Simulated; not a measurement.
# AgSm, a composed functional +U: a self-consistent calculation at fixed positions

Program: an electronic-structure code (development build), plane waves with its own PAW datasets. The cell is a known structure type with other elements put in, at an estimated volume. It was generated, and needn't be a real material.

## Input

Lengths are in Å, energies in eV and positions fractional. Keys for the starting density, mixing and convergence are left out.

```yaml
crystal:
  lattice:
    - [3.753405, 0.0, 0.0]
    - [0.0, 3.753405, 0.0]
    - [0.0, 0.0, 3.753405]
  atoms:
    - { symbol: Ag, position: [0.0, 0.0, 0.0] }
    - { symbol: Sm, position: [0.5, 0.5, 0.5] }
kpoints:
  mp_grid: { grid: [5, 5, 5], shift: [0.5, 0.5, 0.5] }
magnetization:
  spin_polarized: false
scf:
  occupations: { method: fermi_dirac }
hamiltonian:
  pseudopotentials: { kind: paw }
  xc: { exchange: r2scan, correlation: pbe }
  hubbard:
    projectors: all-electron-ortho-atomic
    sites: [{ species: Ag, l: d, u_eff: 6.59 }]
basis:
  ecutwfc: 500
```

## Result

- Free energy: -15855.5160 eV per cell, -7927.7580 eV per atom (its zero depends on the PAW datasets)
- Energy extrapolated to zero smearing: -15855.4399 eV per cell
- Valence electrons: 35
- k-points at the start of the run: 63 (the crystal's symmetry wasn't imposed)
- Spin: not polarised

Electrons near each atom are the smooth valence density's integral over a sphere (radii in Å: Ag 1.40, Sm 1.40). The spheres may overlap, only waves up to 11 Å⁻¹ are summed, and the values aren't ionic charges.

| Atom | Electrons |
|---|---|
| Ag 1 | 18.16 |
| Sm 2 | 13.67 |

Eigenvalues of the Hubbard occupation matrices (for one spin):

- Ag 1 4d: 0.98 0.98 0.98 0.99 0.99

Long-wave Fourier components of the smooth valence density, as its integral over the cell times exp(-iG·r), in electrons:

| h k l | d, Å | Re | Im |
|---|---|---|---|
| 0 0 1 | 3.753 | 4.17 | 0.00 |
| 0 1 0 | 3.753 | 4.17 | 0.00 |
| 1 0 0 | 3.753 | 4.17 | 0.00 |
| 0 1 1 | 2.654 | 19.2 | 0.00 |
| 0 1 -1 | 2.654 | 19.2 | 0.00 |
| 1 0 1 | 2.654 | 19.2 | 0.00 |
| 1 0 -1 | 2.654 | 19.2 | 0.00 |
| 1 1 0 | 2.654 | 19.2 | 0.00 |
| 1 -1 0 | 2.654 | 19.2 | 0.00 |
| 1 1 1 | 2.167 | 3.25 | 0.00 |
| 1 1 -1 | 2.167 | 3.25 | 0.00 |
| 1 -1 1 | 2.167 | 3.25 | 0.00 |
| 1 -1 -1 | 2.167 | 3.22 | 0.00 |
| 0 0 2 | 1.877 | 12.2 | 0.00 |

This state isn't known to be the ground state.
